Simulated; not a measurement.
# Pb2NiTeO6, PBE: a self-consistent calculation at fixed positions

Program: an electronic-structure code (development build), plane waves with its own PAW datasets. The cell is a known structure type with other elements put in, then strained and with its atoms displaced. It was generated, and needn't be a real material.

## Input

Lengths are in Å, energies in eV and positions fractional. Keys for the starting density, mixing and convergence are left out.

```yaml
crystal:
  lattice:
    - [-2.826426, 2.796962, 3.900901]
    - [2.89032, -2.794094, 3.944066]
    - [2.822, 2.789667, -3.898872]
  atoms:
    - { symbol: Pb, position: [0.263135, 0.753586, 0.509519] }
    - { symbol: Pb, position: [0.749458, 0.245947, 0.484642] }
    - { symbol: Ni, position: [0.001879, 0.996737, 0.99367] }
    - { symbol: Te, position: [0.496926, 0.486509, 0.987662] }
    - { symbol: O, position: [0.271217, 0.269636, 0.540472] }
    - { symbol: O, position: [0.265672, 0.757216, 0.021499] }
    - { symbol: O, position: [0.728424, 0.749979, 0.473647] }
    - { symbol: O, position: [0.739145, 0.269607, 0.99215] }
    - { symbol: O, position: [0.251789, 0.260442, 0.996822] }
    - { symbol: O, position: [0.762966, 0.747199, 0.009197] }
kpoints:
  mp_grid: { grid: [4, 4, 5], shift: [0.5, 0.5, 0.5] }
magnetization:
  spin_polarized: false
scf:
  occupations: { method: fermi_dirac, width: 0.1028 }
  lower_state_search: "off"
hamiltonian:
  pseudopotentials: { kind: paw }
  xc: pbe
basis:
  ecutwfc: 420
```

## Result

- Free energy: -40030.3556 eV per cell, -4003.0356 eV per atom (its zero depends on the PAW datasets)
- Energy extrapolated to zero smearing: -40030.2995 eV per cell
- Valence electrons: 98
- k-points at the start of the run: 40
- Spin: not polarised

Electrons near each atom are the smooth valence density's integral over a sphere (radii in Å: Pb 1.40, Ni 1.38, Te 1.40, O 0.95). The spheres may overlap, only waves up to 11 Å⁻¹ are summed, and the values aren't ionic charges.

| Atom | Electrons |
|---|---|
| Pb 1 | 11.77 |
| Pb 2 | 11.77 |
| Ni 3 | 17.67 |
| Te 4 | 15.69 |
| O 5 | 5.82 |
| O 6 | 5.67 |
| O 7 | 5.70 |
| O 8 | 5.78 |
| O 9 | 5.76 |
| O 10 | 5.70 |

Long-wave Fourier components of the smooth valence density, as its integral over the cell times exp(-iG·r), in electrons:

| h k l | d, Å | Re | Im |
|---|---|---|---|
| 0 1 0 | 4.653 | 2.55 | -0.56 |
| 1 0 -1 | 4.582 | 2.10 | -0.11 |
| 1 0 0 | 4.552 | 0.77 | -0.37 |
| 0 1 -1 | 4.549 | 0.85 | -0.30 |
| 1 -1 0 | 3.997 | 17.7 | -0.75 |
| 0 0 1 | 3.991 | 17.8 | 0.94 |
| 1 1 -1 | 3.922 | 17.6 | 0.66 |
| 1 -1 -1 | 2.856 | 27.3 | -4.97 |
| 0 2 -1 | 2.814 | 27.2 | 1.25 |
| 1 1 0 | 2.814 | 27.0 | 0.76 |
| 1 -1 1 | 2.793 | 27.2 | -0.83 |
| 2 0 -1 | 2.785 | 26.7 | -1.57 |
| 1 1 -2 | 2.781 | 26.7 | -2.45 |
| 1 -2 0 | 2.430 | 4.92 | 0.72 |

This state isn't known to be the ground state.
